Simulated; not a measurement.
# Pd3Ce, a composed functional +U: a self-consistent calculation at fixed positions

Program: an electronic-structure code (development build), plane waves with its own PAW datasets. The cell is a known structure type with other elements put in, then strained and with its atoms displaced. It was generated, and needn't be a real material.

## Input

Lengths are in Å, energies in eV and positions fractional. Keys for the starting density, mixing and convergence are left out.

```yaml
crystal:
  lattice:
    - [4.21745, -0.003374, -0.029902]
    - [-0.003374, 4.245978, -0.110486]
    - [-0.029902, -0.110486, 4.049391]
  atoms:
    - { symbol: Pd, position: [0.999789, 0.504368, 0.500791] }
    - { symbol: Pd, position: [0.501777, 0.003166, 0.508378] }
    - { symbol: Pd, position: [0.50578, 0.51735, 0.972219] }
    - { symbol: Ce, position: [0.999781, 0.002599, 0.985478] }
kpoints:
  mp_grid: { grid: [4, 4, 5], shift: [0.5, 0.0, 0.0] }
magnetization:
  spin_polarized: false
scf:
  occupations: { method: fermi_dirac }
hamiltonian:
  pseudopotentials: { kind: paw }
  xc: { exchange: pbe, correlation: pbe }
  hubbard:
    projectors: all-electron-ortho-atomic
    sites:
      - { species: Ce, l: f, u_eff: 5.78 }
      - { species: Pd, l: d, u_eff: 3.35 }
basis:
  ecutwfc: 420
```

## Result

- Free energy: -27492.1490 eV per cell, -6873.0373 eV per atom (its zero depends on the PAW datasets)
- Energy extrapolated to zero smearing: -27492.0915 eV per cell
- Valence electrons: 66
- k-points at the start of the run: 40
- Spin: not polarised

Electrons near each atom are the smooth valence density's integral over a sphere (radii in Å: Pd 1.40, Ce 1.40). The spheres may overlap, only waves up to 11 Å⁻¹ are summed, and the values aren't ionic charges.

| Atom | Electrons |
|---|---|
| Pd 1 | 17.39 |
| Pd 2 | 17.40 |
| Pd 3 | 17.38 |
| Ce 4 | 9.35 |

Eigenvalues of the Hubbard occupation matrices (for one spin):

- Pd 1 4d: 0.93 0.94 0.95 0.95 0.96
- Pd 2 4d: 0.94 0.94 0.95 0.95 0.96
- Pd 3 4d: 0.94 0.94 0.95 0.95 0.97
- Ce 4 4f: 0.01 0.01 0.01 0.01 0.02 0.02 0.35

Long-wave Fourier components of the smooth valence density, as its integral over the cell times exp(-iG·r), in electrons:

| h k l | d, Å | Re | Im |
|---|---|---|---|
| 0 1 0 | 4.241 | -7.29 | 1.57 |
| 1 0 0 | 4.217 | -7.37 | 0.71 |
| 0 0 1 | 4.045 | -7.62 | 3.88 |
| 0 1 -1 | 3.008 | -6.77 | 2.14 |
| 1 -1 0 | 2.994 | -7.22 | 0.49 |
| 1 1 0 | 2.987 | -7.30 | -1.09 |
| 1 0 -1 | 2.941 | -6.95 | 2.42 |
| 1 0 1 | 2.898 | -7.09 | -1.85 |
| 0 1 1 | 2.852 | -7.09 | 0.05 |
| 1 1 -1 | 2.460 | 31.5 | -3.35 |
| 1 -1 1 | 2.438 | 31.3 | 2.46 |
| 1 -1 -1 | 2.376 | 30.5 | -0.24 |
| 1 1 1 | 2.350 | 30.1 | -0.61 |
| 0 2 0 | 2.121 | 25.9 | -2.58 |

This state isn't known to be the ground state.
